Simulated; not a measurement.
# Li2Hg2, a composed functional: a self-consistent calculation at fixed positions

Program: an electronic-structure code (development build), plane waves with its own PAW datasets. The cell is strained, with displaced atoms. It was generated, and needn't be a real material.

## Input

Lengths are in Å, energies in eV and positions fractional. Keys for the starting density, mixing and convergence are left out.

```yaml
crystal:
  lattice:
    - [6.583819, 0.001856, 0.07934]
    - [0.000928, 3.255646, -0.019337]
    - [0.03967, -0.019337, 3.323135]
  atoms:
    - { symbol: Li, position: [0.043217, 0.891612, 0.100457] }
    - { symbol: Li, position: [0.505886, 0.015, 0.902876] }
    - { symbol: Hg, position: [0.242085, 0.613031, 0.602904] }
    - { symbol: Hg, position: [0.762363, 0.521284, 0.541536] }
kpoints:
  mp_grid: { grid: [3, 6, 5], shift: [0.0, 0.0, 0.5] }
magnetization:
  spin_polarized: false
scf:
  occupations: { method: fermi_dirac }
  lower_state_search: "off"
hamiltonian:
  pseudopotentials: { kind: paw }
  xc: { exchange: { pbe: 0.26, b88: 0.74 }, correlation: lyp }
basis:
  ecutwfc: 420
```

## Result

- Free energy: -28070.2973 eV per cell, -7017.5743 eV per atom (its zero depends on the PAW datasets)
- Energy extrapolated to zero smearing: -28070.2687 eV per cell
- Valence electrons: 46
- k-points at the start of the run: 46
- Spin: not polarised

Electrons near each atom are the smooth valence density's integral over a sphere (radii in Å: Li 1.40, Hg 1.40). The spheres may overlap, only waves up to 11 Å⁻¹ are summed, and the values aren't ionic charges.

| Atom | Electrons |
|---|---|
| Li 1 | 3.23 |
| Li 2 | 2.91 |
| Hg 3 | 18.73 |
| Hg 4 | 18.64 |

Long-wave Fourier components of the smooth valence density, as its integral over the cell times exp(-iG·r), in electrons:

| h k l | d, Å | Re | Im |
|---|---|---|---|
| 1 0 0 | 6.582 | 2.19 | -0.63 |
| 0 0 1 | 3.322 | -20.7 | 11.7 |
| 2 0 0 | 3.291 | -23.1 | -0.45 |
| 0 1 0 | 3.256 | -19.9 | 11.6 |
| 1 0 1 | 2.995 | 2.47 | -3.95 |
| 1 0 -1 | 2.938 | -5.39 | -0.91 |
| 1 1 0 | 2.919 | 4.84 | -1.36 |
| 1 -1 0 | 2.917 | -8.51 | -4.99 |
| 2 0 1 | 2.367 | 19.3 | -9.69 |
| 0 1 -1 | 2.339 | 20.8 | 1.11 |
| 2 1 0 | 2.315 | 20.1 | -8.21 |
| 2 -1 0 | 2.314 | 18.1 | 5.22 |
| 0 1 1 | 2.312 | 13.7 | -12.0 |
| 2 0 -1 | 2.311 | 19.2 | 6.57 |

This state isn't known to be the ground state.
